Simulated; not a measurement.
# N2Os4O8, r2SCAN: a self-consistent calculation at fixed positions

Program: an electronic-structure code (development build), plane waves with its own PAW datasets. The cell is a known structure type with other elements put in, at an estimated volume. It was generated, and needn't be a real material.

## Input

Lengths are in Å, energies in eV and positions fractional. Keys for the starting density, mixing and convergence are left out.

```yaml
crystal:
  lattice:
    - [0.0, 4.093356, 4.093356]
    - [4.093356, 0.0, 4.093356]
    - [4.093356, 4.093356, 0.0]
  atoms:
    - { symbol: "N", position: [0.125, 0.125, 0.125] }
    - { symbol: "N", position: [0.875, 0.875, 0.875] }
    - { symbol: Os, position: [0.5, 0.5, 0.5] }
    - { symbol: Os, position: [0.0, 0.5, 0.5] }
    - { symbol: Os, position: [0.5, 0.5, 0.0] }
    - { symbol: Os, position: [0.5, 0.0, 0.5] }
    - { symbol: O, position: [0.262, 0.262, 0.262] }
    - { symbol: O, position: [0.286, 0.738, 0.738] }
    - { symbol: O, position: [0.262, 0.262, 0.714] }
    - { symbol: O, position: [0.738, 0.286, 0.738] }
    - { symbol: O, position: [0.714, 0.262, 0.262] }
    - { symbol: O, position: [0.738, 0.738, 0.738] }
    - { symbol: O, position: [0.262, 0.714, 0.262] }
    - { symbol: O, position: [0.738, 0.738, 0.286] }
kpoints:
  mp_grid: { grid: [4, 4, 4], shift: [0.0, 0.0, 0.0] }
magnetization:
  spin_polarized: false
scf:
  occupations: { method: methfessel_paxton, width: 0.0755 }
  lower_state_search: "off"
hamiltonian:
  pseudopotentials: { kind: paw }
  xc: r2scan
total_charge: 1
basis:
  ecutwfc: 500
```

## Result

- Free energy: -50893.7905 eV per cell, -3635.2707 eV per atom (its zero depends on the PAW datasets)
- Energy extrapolated to zero smearing: -50893.7846 eV per cell
- Valence electrons: 121
- k-points at the start of the run: 8
- Spin: not polarised

Electrons near each atom are the smooth valence density's integral over a sphere (radii in Å: N 1.02, Os 1.40, O 0.95). The spheres may overlap, only waves up to 11 Å⁻¹ are summed, and the values aren't ionic charges.

| Atom | Electrons |
|---|---|
| N 1 | 4.20 |
| N 2 | 4.20 |
| Os 3 | 15.88 |
| Os 4 | 15.88 |
| Os 5 | 15.88 |
| Os 6 | 15.88 |
| O 7 | 5.84 |
| O 8 | 5.84 |
| O 9 | 5.84 |
| O 10 | 5.84 |
| O 11 | 5.84 |
| O 12 | 5.84 |
| O 13 | 5.84 |
| O 14 | 5.84 |

Long-wave Fourier components of the smooth valence density, as its integral over the cell times exp(-iG·r), in electrons:

| h k l | d, Å | Re | Im |
|---|---|---|---|
| 0 0 1 | 4.727 | -23.6 | 0.00 |
| 0 1 0 | 4.727 | -23.6 | 0.00 |
| 1 0 0 | 4.727 | -23.6 | 0.00 |
| 1 1 1 | 4.727 | 23.6 | 0.00 |
| 0 1 -1 | 2.894 | 6.92 | 0.00 |
| 1 0 -1 | 2.894 | 6.92 | 0.00 |
| 1 1 2 | 2.894 | -6.92 | 0.00 |
| 1 2 1 | 2.894 | -6.92 | 0.00 |
| 1 -1 0 | 2.894 | 6.92 | 0.00 |
| 2 1 1 | 2.894 | -6.92 | 0.00 |
| 0 1 2 | 2.468 | -16.9 | 0.00 |
| 0 2 1 | 2.468 | -16.9 | 0.00 |
| 1 0 2 | 2.468 | -16.9 | 0.00 |
| 1 1 -1 | 2.468 | 16.9 | 0.00 |

This state isn't known to be the ground state.
